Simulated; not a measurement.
# Be2P, r2SCAN: a self-consistent calculation at fixed positions

Program: an electronic-structure code (development build), plane waves with its own PAW datasets. The cell is a known structure type with other elements put in, at an estimated volume. It was generated, and needn't be a real material.

## Input

Lengths are in Å, energies in eV and positions fractional. Keys for the starting density, mixing and convergence are left out.

```yaml
crystal:
  lattice:
    - [0.0, 2.436014, 2.436014]
    - [2.436014, 0.0, 2.436014]
    - [2.436014, 2.436014, 0.0]
  atoms:
    - { symbol: Be, position: [0.25, 0.25, 0.25] }
    - { symbol: Be, position: [0.75, 0.75, 0.75] }
    - { symbol: P, position: [0.0, 0.0, 0.0] }
kpoints:
  mp_grid: { grid: [6, 6, 6], shift: [0.0, 0.0, 0.0] }
magnetization:
  spin_polarized: false
scf:
  occupations: { method: tetrahedron }
  lower_state_search: "off"
hamiltonian:
  pseudopotentials: { kind: paw }
  xc: r2scan
basis:
  ecutwfc: 500
```

## Result

- Free energy: -944.8647 eV per cell, -314.9549 eV per atom (its zero depends on the PAW datasets)
- Valence electrons: 9
- k-points at the start of the run: 16
- Spin: not polarised

Electrons near each atom are the smooth valence density's integral over a sphere (radii in Å: Be 1.31, P 1.39). The spheres may overlap, only waves up to 11 Å⁻¹ are summed, and the values aren't ionic charges.

| Atom | Electrons |
|---|---|
| Be 1 | 2.72 |
| Be 2 | 2.72 |
| P 3 | 5.42 |

Long-wave Fourier components of the smooth valence density, as its integral over the cell times exp(-iG·r), in electrons:

| h k l | d, Å | Re | Im |
|---|---|---|---|
| 0 0 1 | 2.813 | 1.58 | 0.00 |
| 0 1 0 | 2.813 | 1.58 | 0.00 |
| 1 0 0 | 2.813 | 1.58 | 0.00 |
| 1 1 1 | 2.813 | 1.58 | 0.00 |
| 0 1 1 | 2.436 | 0.41 | 0.00 |
| 1 0 1 | 2.436 | 0.41 | 0.00 |
| 1 1 0 | 2.436 | 0.41 | 0.00 |
| 1 1 2 | 1.722 | -0.13 | 0.00 |
| 1 2 1 | 1.722 | -0.13 | 0.00 |
| 1 -1 0 | 1.722 | -0.13 | 0.00 |
| 2 1 1 | 1.722 | -0.13 | 0.00 |
| 0 1 -1 | 1.722 | -0.13 | 0.00 |
| 1 0 -1 | 1.722 | -0.13 | 0.00 |
| 1 2 0 | 1.469 | -0.28 | 0.00 |

This state isn't known to be the ground state.
